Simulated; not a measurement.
# Ta2O9Ba3, PBE: a self-consistent calculation at fixed positions

Program: an electronic-structure code (development build), plane waves with its own PAW datasets. The cell is a crystal's, with a point defect. It was generated, and needn't be a real material.

## Input

Lengths are in Å, energies in eV and positions fractional. Keys for the starting density, mixing and convergence are left out.

```yaml
crystal:
  lattice:
    - [3.103929, 5.248012, 0.081394]
    - [-2.88712, 5.122837, -0.010734]
    - [0.115662, 0.051217, 7.392741]
  atoms:
    - { symbol: Ta, position: [0.346739, 0.341663, 0.163109] }
    - { symbol: Ta, position: [0.66678, 0.663902, 0.839305] }
    - { symbol: O, position: [0.192396, 0.631031, 0.325328] }
    - { symbol: O, position: [0.173038, 0.152415, 0.331654] }
    - { symbol: O, position: [0.656327, 0.163113, 0.341597] }
    - { symbol: O, position: [0.844347, 0.323611, 0.653757] }
    - { symbol: O, position: [0.330621, 0.83477, 0.672733] }
    - { symbol: O, position: [0.820637, 0.834085, 0.664589] }
    - { symbol: Ba, position: [0.025173, 0.977524, 0.991649] }
    - { symbol: O, position: [0.504242, 0.52372, 0.976722] }
    - { symbol: O, position: [0.006934, 0.501653, 0.99081] }
    - { symbol: O, position: [0.465142, 0.008967, 0.008654] }
    - { symbol: Ba, position: [0.339487, 0.316878, 0.663218] }
    - { symbol: Ba, position: [0.641704, 0.683083, 0.332438] }
kpoints:
  mp_grid: { grid: [4, 4, 3], shift: [0.0, 0.5, 0.5] }
magnetization:
  spin_polarized: false
scf:
  occupations: { method: fermi_dirac }
hamiltonian:
  pseudopotentials: { kind: paw }
  xc: pbe
basis:
  ecutwfc: 420
```

## Result

- Free energy: -42830.3340 eV per cell, -3059.3096 eV per atom (its zero depends on the PAW datasets)
- Energy extrapolated to zero smearing: -42830.1509 eV per cell
- Valence electrons: 110
- k-points at the start of the run: 24
- Spin: not polarised

Electrons near each atom are the smooth valence density's integral over a sphere (radii in Å: Ta 1.40, O 0.95, Ba 1.40). The spheres may overlap, only waves up to 11 Å⁻¹ are summed, and the values aren't ionic charges.

| Atom | Electrons |
|---|---|
| Ta 1 | 11.40 |
| Ta 2 | 11.44 |
| O 3 | 5.63 |
| O 4 | 5.44 |
| O 5 | 5.49 |
| O 6 | 5.43 |
| O 7 | 5.49 |
| O 8 | 5.49 |
| Ba 9 | 7.36 |
| O 10 | 5.78 |
| O 11 | 5.64 |
| O 12 | 5.71 |
| Ba 13 | 7.34 |
| Ba 14 | 7.34 |

Long-wave Fourier components of the smooth valence density, as its integral over the cell times exp(-iG·r), in electrons:

| h k l | d, Å | Re | Im |
|---|---|---|---|
| 0 0 1 | 7.390 | 11.1 | 0.89 |
| 1 0 0 | 5.279 | -12.7 | -3.14 |
| 1 1 0 | 5.182 | -9.28 | -1.52 |
| 0 1 0 | 5.092 | -9.00 | 1.09 |
| 1 0 1 | 4.365 | -16.5 | -0.19 |
| 1 1 1 | 4.268 | 10.0 | -1.51 |
| 0 1 -1 | 4.232 | 7.25 | 2.46 |
| 1 0 -1 | 4.229 | 9.71 | -4.07 |
| 1 1 -1 | 4.217 | -16.7 | -1.27 |
| 0 1 1 | 4.155 | -17.1 | 2.81 |
| 0 0 2 | 3.695 | -6.79 | 1.69 |
| 1 0 2 | 3.076 | -4.78 | -0.87 |
| 2 1 0 | 3.047 | 9.65 | -0.37 |
| 1 1 2 | 3.027 | 9.90 | -0.34 |

This state isn't known to be the ground state.
